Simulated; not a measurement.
# Bi2Si2O8Ag4, PBE: a self-consistent calculation at fixed positions

Program: an electronic-structure code (development build), plane waves with its own PAW datasets. The cell is a known structure type with other elements put in, then strained and with its atoms displaced. It was generated, and needn't be a real material.

## Input

Lengths are in Å, energies in eV and positions fractional. Keys for the starting density, mixing and convergence are left out.

```yaml
crystal:
  lattice:
    - [7.33343, -0.001156, 0.001008]
    - [-0.000911, 5.763755, 0.003668]
    - [0.044354, 0.00361, 5.72477]
  atoms:
    - { symbol: Bi, position: [0.0184, 0.18595, 0.98051] }
    - { symbol: Bi, position: [0.487864, 0.794328, 0.513668] }
    - { symbol: Si, position: [0.238259, 0.701478, 0.011673] }
    - { symbol: Si, position: [0.730963, 0.335789, 0.526564] }
    - { symbol: O, position: [0.694359, 0.60238, 0.470532] }
    - { symbol: O, position: [0.228086, 0.436279, 0.939637] }
    - { symbol: Ag, position: [0.509594, 0.210319, 0.033719] }
    - { symbol: Ag, position: [0.011675, 0.797434, 0.48491] }
    - { symbol: O, position: [0.310864, 0.729598, 0.27674] }
    - { symbol: O, position: [0.796436, 0.291261, 0.783855] }
    - { symbol: Ag, position: [0.757254, 0.701205, 0.03833] }
    - { symbol: Ag, position: [0.276188, 0.254057, 0.53822] }
    - { symbol: O, position: [0.950982, 0.244463, 0.374389] }
    - { symbol: O, position: [0.464212, 0.799406, 0.825491] }
    - { symbol: O, position: [0.571996, 0.145054, 0.433507] }
    - { symbol: O, position: [0.053544, 0.826736, 0.934355] }
kpoints:
  mp_grid: { grid: [3, 3, 3], shift: [0.5, 0.0, 0.5] }
magnetization:
  spin_polarized: false
scf:
  occupations: { method: fermi_dirac }
  lower_state_search: "off"
hamiltonian:
  pseudopotentials: { kind: paw }
  xc: pbe
basis:
  ecutwfc: 420
```

## Result

- Free energy: -60957.4861 eV per cell, -3809.8429 eV per atom (its zero depends on the PAW datasets)
- Energy extrapolated to zero smearing: -60957.4075 eV per cell
- Valence electrons: 162
- k-points at the start of the run: 14
- Spin: not polarised

Electrons near each atom are the smooth valence density's integral over a sphere (radii in Å: Bi 1.40, Si 1.40, O 0.95, Ag 1.40). The spheres may overlap, only waves up to 11 Å⁻¹ are summed, and the values aren't ionic charges.

| Atom | Electrons |
|---|---|
| Bi 1 | 12.93 |
| Bi 2 | 13.89 |
| Si 3 | 6.58 |
| Si 4 | 6.57 |
| O 5 | 5.96 |
| O 6 | 5.87 |
| Ag 7 | 17.85 |
| Ag 8 | 17.83 |
| O 9 | 5.92 |
| O 10 | 5.88 |
| Ag 11 | 17.87 |
| Ag 12 | 17.91 |
| O 13 | 5.58 |
| O 14 | 5.82 |
| O 15 | 5.77 |
| O 16 | 5.86 |

Long-wave Fourier components of the smooth valence density, as its integral over the cell times exp(-iG·r), in electrons:

| h k l | d, Å | Re | Im |
|---|---|---|---|
| 1 0 0 | 7.333 | -3.76 | -1.57 |
| 0 1 0 | 5.764 | 5.66 | 1.25 |
| 0 0 1 | 5.725 | -1.78 | -0.46 |
| 1 -1 0 | 4.532 | 14.5 | -11.9 |
| 1 1 0 | 4.531 | -13.5 | 1.70 |
| 1 0 1 | 4.530 | 4.31 | 15.6 |
| 1 0 -1 | 4.495 | -4.00 | 13.3 |
| 0 1 1 | 4.064 | 1.73 | -9.01 |
| 0 1 -1 | 4.059 | -9.76 | -8.43 |
| 2 0 0 | 3.667 | 15.2 | 0.49 |
| 1 1 1 | 3.563 | 4.20 | 2.98 |
| 1 -1 1 | 3.560 | -4.89 | 1.98 |
| 1 -1 -1 | 3.547 | 6.35 | 0.22 |
| 1 1 -1 | 3.543 | -6.21 | 4.34 |

This state isn't known to be the ground state.
